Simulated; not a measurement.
# Er2Cl2O4H4, a composed functional: a self-consistent calculation at fixed positions

Program: an electronic-structure code (development build), plane waves with its own PAW datasets. The cell matches entry 4315696 of the Crystallography Open Database, at 0.991 times its volume per atom.

## Input

Lengths are in Å, energies in eV and positions fractional. Keys for the starting density, mixing and convergence are left out.

```yaml
crystal:
  lattice:
    - [6.219101, 0.0, 0.0]
    - [0.0, 3.596991, 0.0]
    - [-1.849542, 0.0, 6.334392]
  atoms:
    - { symbol: Er, position: [0.28392, 0.25, 0.11139] }
    - { symbol: Er, position: [0.71608, 0.75, 0.88861] }
    - { symbol: Cl, position: [0.2312, 0.75, 0.4264] }
    - { symbol: Cl, position: [0.7688, 0.25, 0.5736] }
    - { symbol: O, position: [0.1063, 0.75, 0.9087] }
    - { symbol: O, position: [0.8937, 0.25, 0.0913] }
    - { symbol: H, position: [0.1304, 0.75, 0.7686] }
    - { symbol: H, position: [0.8696, 0.25, 0.2314] }
    - { symbol: O, position: [0.5479, 0.75, 0.1612] }
    - { symbol: O, position: [0.4521, 0.25, 0.8388] }
    - { symbol: H, position: [0.6557, 0.75, 0.301] }
    - { symbol: H, position: [0.3443, 0.25, 0.699] }
kpoints:
  mp_grid: { grid: [3, 5, 3], shift: [0.0, 0.0, 0.0] }
magnetization:
  spin_polarized: false
scf:
  occupations: { method: fermi_dirac }
  lower_state_search: "off"
hamiltonian:
  pseudopotentials: { kind: paw }
  xc: { exchange: { rpw86: 0.16, rpbe: 0.84 }, correlation: lyp }
basis:
  ecutwfc: 420
```

## Result

- Free energy: -28724.6901 eV per cell, -2393.7242 eV per atom (its zero depends on the PAW datasets)
- Energy extrapolated to zero smearing: -28724.0973 eV per cell
- Valence electrons: 86
- k-points at the start of the run: 15
- Spin: not polarised

Electrons near each atom are the smooth valence density's integral over a sphere (radii in Å: Er 1.40, Cl 1.28, O 0.95, H 0.66). The spheres may overlap, only waves up to 11 Å⁻¹ are summed, and the values aren't ionic charges.

| Atom | Electrons |
|---|---|
| Er 1 | 19.92 |
| Er 2 | 19.92 |
| Cl 3 | 6.27 |
| Cl 4 | 6.27 |
| O 5 | 5.89 |
| O 6 | 5.89 |
| H 7 | 1.03 |
| H 8 | 1.03 |
| O 9 | 5.88 |
| O 10 | 5.88 |
| H 11 | 1.04 |
| H 12 | 1.04 |

Long-wave Fourier components of the smooth valence density, as its integral over the cell times exp(-iG·r), in electrons:

| h k l | d, Å | Re | Im |
|---|---|---|---|
| 0 0 1 | 6.334 | 34.2 | 0.00 |
| 1 0 0 | 5.970 | -8.42 | 0.00 |
| 1 0 -1 | 5.119 | 14.3 | 0.00 |
| 1 0 1 | 3.840 | -21.5 | 0.00 |
| 1 0 -2 | 3.193 | 21.4 | 0.00 |
| 0 0 2 | 3.167 | 7.58 | 0.00 |
| 0 1 1 | 3.128 | -12.9 | 0.00 |
| 0 1 -1 | 3.128 | 12.9 | 0.00 |
| 1 1 0 | 3.081 | -18.5 | 0.00 |
| 1 -1 0 | 3.081 | 18.5 | 0.00 |
| 2 0 -1 | 3.050 | -15.7 | 0.00 |
| 2 0 0 | 2.985 | -23.9 | 0.00 |
| 1 1 -1 | 2.943 | -15.8 | 0.00 |
| 1 -1 -1 | 2.943 | 15.8 | 0.00 |

This state isn't known to be the ground state.
